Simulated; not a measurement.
# Sc6Sb2Fe, a composed functional: a self-consistent calculation at fixed positions

Program: an electronic-structure code (development build), plane waves with its own PAW datasets. The cell is disordered. It was generated, and needn't be a real material.

## Input

Lengths are in Å, energies in eV and positions fractional. Keys for the starting density, mixing and convergence are left out.

```yaml
crystal:
  lattice:
    - [6.332509, -0.799465, -0.536475]
    - [0.438504, 5.592647, 0.009701]
    - [-0.588374, 0.035502, 5.681322]
  atoms:
    - { symbol: Sc, position: [0.971029, 0.487809, 0.252925] }
    - { symbol: Sc, position: [0.424875, 0.656952, 0.295687] }
    - { symbol: Sc, position: [0.192078, 0.754814, 0.686916] }
    - { symbol: Sb, position: [0.76673, 0.905659, 0.68562] }
    - { symbol: Sb, position: [0.112337, 0.021988, 0.069921] }
    - { symbol: Sc, position: [0.691548, 0.04823, 0.131334] }
    - { symbol: Sc, position: [0.586809, 0.498945, 0.868482] }
    - { symbol: Sc, position: [0.410637, 0.15819, 0.474493] }
    - { symbol: Fe, position: [0.957637, 0.34395, 0.753423] }
kpoints:
  mp_grid: { grid: [3, 3, 3], shift: [0.0, 0.0, 0.5] }
magnetization:
  spin_polarized: false
scf:
  occupations: { method: fermi_dirac }
  lower_state_search: "off"
hamiltonian:
  pseudopotentials: { kind: paw }
  xc: { exchange: rpbe, correlation: pbe }
basis:
  ecutwfc: 420
```

## Result

- Free energy: -30310.5400 eV per cell, -3367.8378 eV per atom (its zero depends on the PAW datasets)
- Energy extrapolated to zero smearing: -30310.3154 eV per cell
- Valence electrons: 112
- k-points at the start of the run: 14
- Spin: not polarised

Electrons near each atom are the smooth valence density's integral over a sphere (radii in Å: Sc 1.40, Sb 1.40, Fe 1.40). The spheres may overlap, only waves up to 11 Å⁻¹ are summed, and the values aren't ionic charges.

| Atom | Electrons |
|---|---|
| Sc 1 | 9.51 |
| Sc 2 | 9.64 |
| Sc 3 | 9.65 |
| Sb 4 | 13.32 |
| Sb 5 | 13.33 |
| Sc 6 | 9.65 |
| Sc 7 | 9.65 |
| Sc 8 | 9.67 |
| Fe 9 | 15.44 |

Long-wave Fourier components of the smooth valence density, as its integral over the cell times exp(-iG·r), in electrons:

| h k l | d, Å | Re | Im |
|---|---|---|---|
| 1 0 0 | 6.286 | 10.2 | 5.67 |
| 0 0 1 | 5.612 | 3.85 | 9.76 |
| 0 1 0 | 5.603 | 5.54 | -1.08 |
| 1 0 -1 | 4.637 | 19.5 | -5.00 |
| 1 -1 0 | 4.287 | -6.35 | 9.56 |
| 1 1 0 | 4.086 | 3.70 | -7.36 |
| 0 1 -1 | 3.983 | 2.49 | -0.46 |
| 0 1 1 | 3.947 | 3.33 | -7.41 |
| 1 0 1 | 3.846 | -1.70 | 14.9 |
| 1 -1 -1 | 3.623 | 12.1 | -1.39 |
| 1 1 -1 | 3.524 | 12.4 | -13.0 |
| 1 -1 1 | 3.225 | 4.85 | 0.19 |
| 2 0 0 | 3.143 | 8.43 | -2.36 |
| 1 1 1 | 3.119 | 14.2 | -8.58 |

This state isn't known to be the ground state.
